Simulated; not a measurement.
# Y8Rh24B8, r2SCAN: a self-consistent calculation at fixed positions

Program: an electronic-structure code (development build), plane waves with its own PAW datasets. The cell is a slab in vacuum. It was generated, and needn't be a real material.

## Input

Lengths are in Å, energies in eV and positions fractional. Keys for the starting density, mixing and convergence are left out.

```yaml
crystal:
  lattice:
    - [4.212265, 0.0, 0.0]
    - [-0.085952, -4.226669, 0.0]
    - [0.0, 0.0, 48.50302319]
  atoms:
    - { symbol: "Y", position: [0.002151, 0.994876, 0.17524681] }
    - { symbol: "Y", position: [0.98768, 0.993168, 0.26521523] }
    - { symbol: "Y", position: [0.976308, 0.003651, 0.35037292] }
    - { symbol: "Y", position: [0.976612, 0.036524, 0.43592644] }
    - { symbol: "Y", position: [0.96139, 0.03405, 0.52145379] }
    - { symbol: "Y", position: [0.955023, 0.007294, 0.60572951] }
    - { symbol: "Y", position: [0.920572, 0.058054, 0.69319972] }
    - { symbol: "Y", position: [0.945548, 0.038901, 0.78121938] }
    - { symbol: Rh, position: [0.474676, 0.506081, 0.17598024] }
    - { symbol: Rh, position: [0.503563, 0.523439, 0.26053447] }
    - { symbol: Rh, position: [0.45027, 0.530592, 0.35062612] }
    - { symbol: Rh, position: [0.472827, 0.52355, 0.43557196] }
    - { symbol: Rh, position: [0.445441, 0.54451, 0.5209955] }
    - { symbol: Rh, position: [0.48242, 0.502488, 0.60704022] }
    - { symbol: Rh, position: [0.406793, 0.55431, 0.69360906] }
    - { symbol: Rh, position: [0.423221, 0.555282, 0.77897774] }
    - { symbol: Rh, position: [0.510324, 0.013884, 0.21874011] }
    - { symbol: Rh, position: [0.477501, 0.032021, 0.30439407] }
    - { symbol: Rh, position: [0.49502, 0.013062, 0.39106502] }
    - { symbol: Rh, position: [0.465746, 0.039589, 0.47518123] }
    - { symbol: Rh, position: [0.4664, 0.03532, 0.56526106] }
    - { symbol: Rh, position: [0.451215, 0.033162, 0.65002798] }
    - { symbol: Rh, position: [0.445718, 0.0657, 0.7376805] }
    - { symbol: Rh, position: [0.431479, 0.060805, 0.82294115] }
    - { symbol: Rh, position: [0.985185, 0.493337, 0.21958073] }
    - { symbol: Rh, position: [0.98904, 0.542138, 0.30633946] }
    - { symbol: Rh, position: [0.987972, 0.509598, 0.39322732] }
    - { symbol: Rh, position: [0.9548, 0.516484, 0.47572982] }
    - { symbol: Rh, position: [0.946348, 0.554086, 0.56317978] }
    - { symbol: Rh, position: [0.94056, 0.560453, 0.64907764] }
    - { symbol: Rh, position: [0.943587, 0.555946, 0.73533589] }
    - { symbol: Rh, position: [0.935463, 0.567634, 0.82475319] }
    - { symbol: B, position: [0.494789, 0.526703, 0.21908446] }
    - { symbol: B, position: [0.456768, 0.541775, 0.30494266] }
    - { symbol: B, position: [0.456231, 0.511464, 0.39031725] }
    - { symbol: B, position: [0.475493, 0.530913, 0.48018018] }
    - { symbol: B, position: [0.456474, 0.5546, 0.56377733] }
    - { symbol: B, position: [0.445036, 0.562286, 0.64929117] }
    - { symbol: B, position: [0.466386, 0.558579, 0.73792863] }
    - { symbol: B, position: [0.415617, 0.556145, 0.82422823] }
kpoints:
  mp_grid: { grid: [4, 4, 1], shift: [0.5, 0.0, 0.0] }
magnetization:
  spin_polarized: false
scf:
  occupations: { method: fermi_dirac, width: 0.0299 }
  lower_state_search: "off"
hamiltonian:
  pseudopotentials: { kind: paw }
  xc: r2scan
efield:
  axis: 3
  dipole_correction: true
basis:
  ecutwfc: 500
```

## Result

- Free energy: -186122.7860 eV per cell, -4653.0696 eV per atom (its zero depends on the PAW datasets)
- Energy extrapolated to zero smearing: -186122.7320 eV per cell
- Valence electrons: 520
- k-points at the start of the run: 8
- Spin: not polarised

Electrons near each atom are the smooth valence density's integral over a sphere (radii in Å: Y 1.40, Rh 1.40, B 1.15). The spheres may overlap, only waves up to 11 Å⁻¹ are summed, and the values aren't ionic charges.

| Atom | Electrons |
|---|---|
| Y 1 | 8.80 |
| Y 2 | 8.97 |
| Y 3 | 8.94 |
| Y 4 | 9.01 |
| Y 5 | 8.90 |
| Y 6 | 8.97 |
| Y 7 | 8.92 |
| Y 8 | 8.92 |
| Rh 9 | 16.28 |
| Rh 10 | 16.50 |
| Rh 11 | 16.56 |
| Rh 12 | 16.43 |
| Rh 13 | 16.55 |
| Rh 14 | 16.51 |
| Rh 15 | 16.40 |
| Rh 16 | 16.47 |
| Rh 17 | 16.44 |
| Rh 18 | 16.47 |
| Rh 19 | 16.47 |
| Rh 20 | 16.48 |
| Rh 21 | 16.51 |
| Rh 22 | 16.47 |
| Rh 23 | 16.44 |
| Rh 24 | 16.30 |
| Rh 25 | 16.44 |
| Rh 26 | 16.51 |
| Rh 27 | 16.51 |
| Rh 28 | 16.50 |
| Rh 29 | 16.51 |
| Rh 30 | 16.47 |
| Rh 31 | 16.47 |
| Rh 32 | 16.29 |
| B 33 | 3.43 |
| B 34 | 3.29 |
| B 35 | 3.53 |
| B 36 | 3.41 |
| B 37 | 3.38 |
| B 38 | 3.38 |
| B 39 | 3.42 |
| B 40 | 3.08 |

Long-wave Fourier components of the smooth valence density, as its integral over the cell times exp(-iG·r), in electrons:

| h k l | d, Å | Re | Im |
|---|---|---|---|
| 0 0 1 | 48.503 | -199 | 2.75 |
| 0 0 2 | 24.252 | -110 | 4.55 |
| 0 0 3 | 16.168 | -18.6 | 0.11 |
| 0 0 4 | 12.126 | 39.1 | -1.02 |
| 0 0 5 | 9.701 | 51.4 | -7.38 |
| 0 0 6 | 8.084 | 14.0 | -1.81 |
| 0 0 7 | 6.929 | -14.0 | 1.73 |
| 0 0 8 | 6.063 | -32.2 | 11.8 |
| 0 0 9 | 5.389 | -17.5 | 5.36 |
| 0 0 10 | 4.850 | 2.09 | -3.36 |
| 0 0 11 | 4.409 | 33.1 | -50.2 |
| 0 1 0 | 4.227 | -61.9 | 17.1 |
| 1 0 0 | 4.211 | -61.4 | -14.6 |
| 0 1 1 | 4.211 | 19.7 | -2.80 |

This state isn't known to be the ground state.
